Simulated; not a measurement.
# V2Ni2LiBr, PBE: a self-consistent calculation at fixed positions

Program: an electronic-structure code (development build), plane waves with its own PAW datasets. The cell is a stack of two films. It was generated, and needn't be a real material.

## Input

Lengths are in Å, energies in eV and positions fractional. Keys for the starting density, mixing and convergence are left out.

```yaml
crystal:
  lattice:
    - [4.063372, 0.004669, 0.000582]
    - [-0.003967, -3.44333, 0.010022]
    - [0.001118, -0.022656, 7.775389]
  atoms:
    - { symbol: V, position: [0.751651, 0.85249, 0.129235], spin: 2.0 }
    - { symbol: V, position: [0.275201, 0.89069, 0.337301], spin: 2.0 }
    - { symbol: Ni, position: [0.264601, 0.33135, 0.130396], spin: 2.0 }
    - { symbol: Ni, position: [0.74001, 0.300516, 0.337283], spin: 2.0 }
    - { symbol: Li, position: [0.459318, 0.258824, 0.759224] }
    - { symbol: Br, position: [0.895868, 0.817701, 0.73918] }
kpoints:
  mp_grid: { grid: [5, 5, 3], shift: [0.5, 0.0, 0.5] }
magnetization:
  spin_polarized: true
scf:
  occupations: { method: fermi_dirac }
hamiltonian:
  pseudopotentials: { kind: paw }
  xc: pbe
basis:
  ecutwfc: 420
```

## Result

- Free energy: -20491.6356 eV per cell, -3415.2726 eV per atom (its zero depends on the PAW datasets)
- Energy extrapolated to zero smearing: -20491.5055 eV per cell
- Valence electrons: 72
- k-points at the start of the run: 38
- Spin: collinear
- Total spin moment of the cell: about 0.5 μB

Electrons near each atom are the smooth valence density's integral over a sphere (radii in Å: V 1.40, Ni 1.38, Li 1.40, Br 1.40). The spheres may overlap, only waves up to 11 Å⁻¹ are summed, and the values aren't ionic charges. The spin moments are the program's own, from other spheres that don't overlap.

| Atom | Electrons | Spin moment, μB |
|---|---|---|
| V 1 | 12.23 | 0.77 |
| V 2 | 12.27 | -0.42 |
| Ni 3 | 17.80 | 0.00 |
| Ni 4 | 17.81 | 0.05 |
| Li 5 | 2.67 | 0.00 |
| Br 6 | 6.11 | 0.00 |

Long-wave Fourier components of the smooth valence density, as its integral over the cell times exp(-iG·r), in electrons:

| h k l | d, Å | Re | Im |
|---|---|---|---|
| 0 0 1 | 7.775 | 4.54 | -37.4 |
| 1 0 0 | 4.063 | -2.46 | 2.33 |
| 0 0 2 | 3.888 | -19.4 | -3.06 |
| 1 0 1 | 3.602 | -1.07 | -2.64 |
| 1 0 -1 | 3.601 | 1.19 | -10.8 |
| 0 1 0 | 3.443 | 2.39 | -12.0 |
| 0 1 1 | 3.155 | -13.8 | 0.57 |
| 0 1 -1 | 3.142 | 9.06 | -0.15 |
| 1 0 2 | 2.809 | -8.91 | -4.28 |
| 1 0 -2 | 2.809 | 10.4 | -1.89 |
| 1 -1 0 | 2.630 | 2.63 | -2.69 |
| 1 1 0 | 2.624 | -1.17 | 5.82 |
| 0 0 3 | 2.592 | 4.59 | -17.6 |
| 0 1 2 | 2.585 | 0.40 | 6.63 |

A later search on this cell and these settings reached a state 2.3 meV per atom lower, so the state above isn't the ground state.
